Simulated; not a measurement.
# GaMn3N, r2SCAN: a self-consistent calculation at fixed positions

Program: an electronic-structure code (development build), plane waves with its own PAW datasets. The cell is strained, with displaced atoms. It was generated, and needn't be a real material.

## Input

Lengths are in Å, energies in eV and positions fractional. Keys for the starting density, mixing and convergence are left out.

```yaml
crystal:
  lattice:
    - [3.825672, -0.003187, -0.070837]
    - [-0.003187, 3.861652, -0.017503]
    - [-0.070837, -0.017503, 3.821055]
  atoms:
    - { symbol: Ga, position: [0.003771, 0.998077, 0.006997] }
    - { symbol: Mn, position: [0.99785, 0.500531, 0.497803] }
    - { symbol: Mn, position: [0.492983, 0.003213, 0.492272] }
    - { symbol: Mn, position: [0.503344, 0.496725, 0.001745] }
    - { symbol: "N", position: [0.504314, 0.501728, 0.492893] }
kpoints:
  mp_grid: { grid: [5, 5, 5], shift: [0.5, 0.0, 0.5] }
magnetization:
  spin_polarized: false
scf:
  occupations: { method: fermi_dirac }
  lower_state_search: "off"
hamiltonian:
  pseudopotentials: { kind: paw }
  xc: r2scan
basis:
  ecutwfc: 500
```

## Result

- Free energy: -15886.6603 eV per cell, -3177.3321 eV per atom (its zero depends on the PAW datasets)
- Energy extrapolated to zero smearing: -15886.5269 eV per cell
- Valence electrons: 63
- k-points at the start of the run: 63
- Spin: not polarised

Electrons near each atom are the smooth valence density's integral over a sphere (radii in Å: Ga 1.40, Mn 1.40, N 1.02). The spheres may overlap, only waves up to 11 Å⁻¹ are summed, and the values aren't ionic charges.

| Atom | Electrons |
|---|---|
| Ga 1 | 12.26 |
| Mn 2 | 15.21 |
| Mn 3 | 15.15 |
| Mn 4 | 15.22 |
| N 5 | 5.29 |

Long-wave Fourier components of the smooth valence density, as the integral over the cell of the density times exp(-iG·r), in electrons:

| h k l | d, Å | Re | Im |
|---|---|---|---|
| 0 1 0 | 3.861 | -5.46 | -0.28 |
| 1 0 0 | 3.824 | -5.42 | -0.25 |
| 0 0 1 | 3.819 | -5.42 | -1.50 |
| 1 0 -1 | 2.754 | 1.84 | 0.00 |
| 0 1 -1 | 2.728 | 1.84 | 0.51 |
| 1 -1 0 | 2.720 | 1.84 | -1.58 |
| 1 1 0 | 2.714 | 1.83 | -0.56 |
| 0 1 1 | 2.703 | 1.82 | -0.44 |
| 1 0 1 | 2.653 | 1.75 | 0.42 |
| 1 1 -1 | 2.248 | 30.1 | 0.31 |
| 1 -1 -1 | 2.236 | 30.0 | 0.12 |
| 1 -1 1 | 2.195 | 29.4 | 0.08 |
| 1 1 1 | 2.179 | 29.3 | 0.26 |
| 0 2 0 | 1.931 | 30.3 | 0.07 |

This state isn't known to be the ground state. Spin polarisation was switched off, and a magnetic state may lie much lower.
